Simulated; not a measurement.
# Y2S2Ge2, Hartree-Fock: a self-consistent calculation at fixed positions

Program: an electronic-structure code (development build), plane waves with its own PAW datasets. The cell is a known structure type with other elements put in, then strained and with its atoms displaced. It was generated, and needn't be a real material.

## Input

Lengths are in Å, energies in eV and positions fractional. Keys for the starting density, mixing and convergence are left out.

```yaml
crystal:
  lattice:
    - [-0.051072, 3.958893, -0.008316]
    - [3.928211, -0.051072, 0.046586]
    - [1.838053, 1.971853, -8.516587]
  atoms:
    - { symbol: "Y", position: [0.177739, 0.103535, 0.73497] }
    - { symbol: "Y", position: [0.852464, 0.875344, 0.247274] }
    - { symbol: S, position: [0.265765, 0.365368, 0.394723] }
    - { symbol: S, position: [0.706261, 0.675374, 0.611394] }
    - { symbol: Ge, position: [0.451018, 0.968392, 0.02507] }
    - { symbol: Ge, position: [0.995547, 0.470897, 0.01114] }
kpoints:
  mp_grid: { grid: [3, 3, 1], shift: [0, 0, 0] }
magnetization:
  spin_polarized: false
scf:
  occupations: { method: cold, width: 0.0187 }
hamiltonian:
  pseudopotentials: { kind: paw }
  xc: hf
basis:
  ecutwfc: 420
```

## Result

The hybrid ran on the mesh above. Its free energy and density were then corrected to a 5×5×2 mesh, by adding the change that a PBE run showed between the two meshes.

- Free energy: -17902.7964 eV per cell, -2983.7994 eV per atom (its zero depends on the PAW datasets)
- Valence electrons: 62
- k-points at the start of the run: 5
- Spin: not polarised

Electrons near each atom are the smooth valence density's integral over a sphere (radii in Å: Y 1.40, S 1.32, Ge 1.40). The spheres may overlap, only waves up to 11 Å⁻¹ are summed, and the values aren't ionic charges.

| Atom | Electrons |
|---|---|
| Y 1 | 8.56 |
| Y 2 | 8.73 |
| S 3 | 5.32 |
| S 4 | 5.35 |
| Ge 5 | 12.99 |
| Ge 6 | 12.97 |

Long-wave Fourier components of the smooth valence density, as its integral over the cell times exp(-iG·r), in electrons:

| h k l | d, Å | Re | Im |
|---|---|---|---|
| 0 0 1 | 8.534 | 16.9 | -2.91 |
| 0 0 2 | 4.267 | 9.67 | -6.76 |
| 1 0 1 | 3.859 | 7.43 | -2.85 |
| 1 0 0 | 3.852 | 5.86 | -3.81 |
| 0 1 0 | 3.846 | 5.57 | 1.43 |
| 0 1 1 | 3.807 | 7.47 | 0.26 |
| 0 1 -1 | 3.268 | -2.04 | 0.33 |
| 1 0 2 | 3.255 | -0.80 | -0.92 |
| 1 0 -1 | 3.243 | -3.83 | -1.56 |
| 0 1 2 | 3.196 | -4.47 | -3.97 |
| 0 0 3 | 2.845 | 20.5 | -6.12 |
| 1 -1 0 | 2.824 | -5.19 | -0.12 |
| 1 1 1 | 2.752 | -4.12 | -4.47 |
| 1 -1 1 | 2.697 | -17.5 | 1.85 |

This state isn't known to be the ground state.
